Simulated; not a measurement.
# Mg2Fe4O8, PBE: a self-consistent calculation at fixed positions

Program: an electronic-structure code (development build), plane waves with its own PAW datasets. The cell is strained, with displaced atoms. It was generated, and needn't be a real material.

## Input

Lengths are in Å, energies in eV and positions fractional. Keys for the starting density, mixing and convergence are left out.

```yaml
crystal:
  lattice:
    - [0.042695, 4.163686, 4.183001]
    - [4.189462, 0.015224, 4.210473]
    - [4.16979, 4.171485, 0.034896]
  atoms:
    - { symbol: Mg, position: [0.991053, 0.005642, 0.006085] }
    - { symbol: Mg, position: [0.256068, 0.247417, 0.242926] }
    - { symbol: Fe, position: [0.633477, 0.621734, 0.620267] }
    - { symbol: Fe, position: [0.124481, 0.623277, 0.625946] }
    - { symbol: Fe, position: [0.623821, 0.638806, 0.112598] }
    - { symbol: Fe, position: [0.618257, 0.124101, 0.62439] }
    - { symbol: O, position: [0.375529, 0.379449, 0.372885] }
    - { symbol: O, position: [0.371422, 0.879742, 0.878798] }
    - { symbol: O, position: [0.373115, 0.373143, 0.881179] }
    - { symbol: O, position: [0.883555, 0.37214, 0.868418] }
    - { symbol: O, position: [0.87624, 0.379932, 0.370923] }
    - { symbol: O, position: [0.87942, 0.880065, 0.869445] }
    - { symbol: O, position: [0.369219, 0.874274, 0.380346] }
    - { symbol: O, position: [0.880825, 0.872901, 0.37543] }
kpoints:
  mp_grid: { grid: [4, 4, 4], shift: [0.0, 0.5, 0.5] }
magnetization:
  spin_polarized: false
scf:
  occupations: { method: fermi_dirac }
  lower_state_search: "off"
hamiltonian:
  pseudopotentials: { kind: paw }
  xc: pbe
basis:
  ecutwfc: 420
```

## Result

- Free energy: -26306.5002 eV per cell, -1879.0357 eV per atom (its zero depends on the PAW datasets)
- Energy extrapolated to zero smearing: -26306.1552 eV per cell
- Valence electrons: 132
- k-points at the start of the run: 32
- Spin: not polarised

Electrons near each atom are the smooth valence density's integral over a sphere (radii in Å: Mg 1.40, Fe 1.40, O 0.95). The spheres may overlap, only waves up to 11 Å⁻¹ are summed, and the values aren't ionic charges.

| Atom | Electrons |
|---|---|
| Mg 1 | 11.19 |
| Mg 2 | 11.15 |
| Fe 3 | 15.72 |
| Fe 4 | 15.82 |
| Fe 5 | 15.73 |
| Fe 6 | 15.74 |
| O 7 | 5.64 |
| O 8 | 5.66 |
| O 9 | 5.67 |
| O 10 | 5.67 |
| O 11 | 5.64 |
| O 12 | 5.65 |
| O 13 | 5.66 |
| O 14 | 5.67 |

Long-wave Fourier components of the smooth valence density, as its integral over the cell times exp(-iG·r), in electrons:

| h k l | d, Å | Re | Im |
|---|---|---|---|
| 1 1 1 | 4.846 | -10.6 | -11.7 |
| 0 1 0 | 4.822 | -10.1 | 11.1 |
| 0 0 1 | 4.792 | -10.1 | 11.2 |
| 1 0 0 | 4.780 | -10.4 | 10.7 |
| 1 1 0 | 4.179 | -2.03 | 0.36 |
| 1 0 1 | 4.160 | -1.09 | 0.04 |
| 0 1 1 | 4.158 | 1.14 | -1.06 |
| 1 2 1 | 2.970 | 14.1 | -1.98 |
| 2 1 1 | 2.951 | 14.1 | 1.95 |
| 1 1 2 | 2.949 | 14.1 | -0.17 |
| 0 1 -1 | 2.946 | 14.2 | 0.60 |
| 1 -1 0 | 2.933 | 14.0 | -0.09 |
| 1 0 -1 | 2.926 | 14.0 | -0.33 |
| 2 2 1 | 2.531 | 22.1 | -19.7 |

This state isn't known to be the ground state.
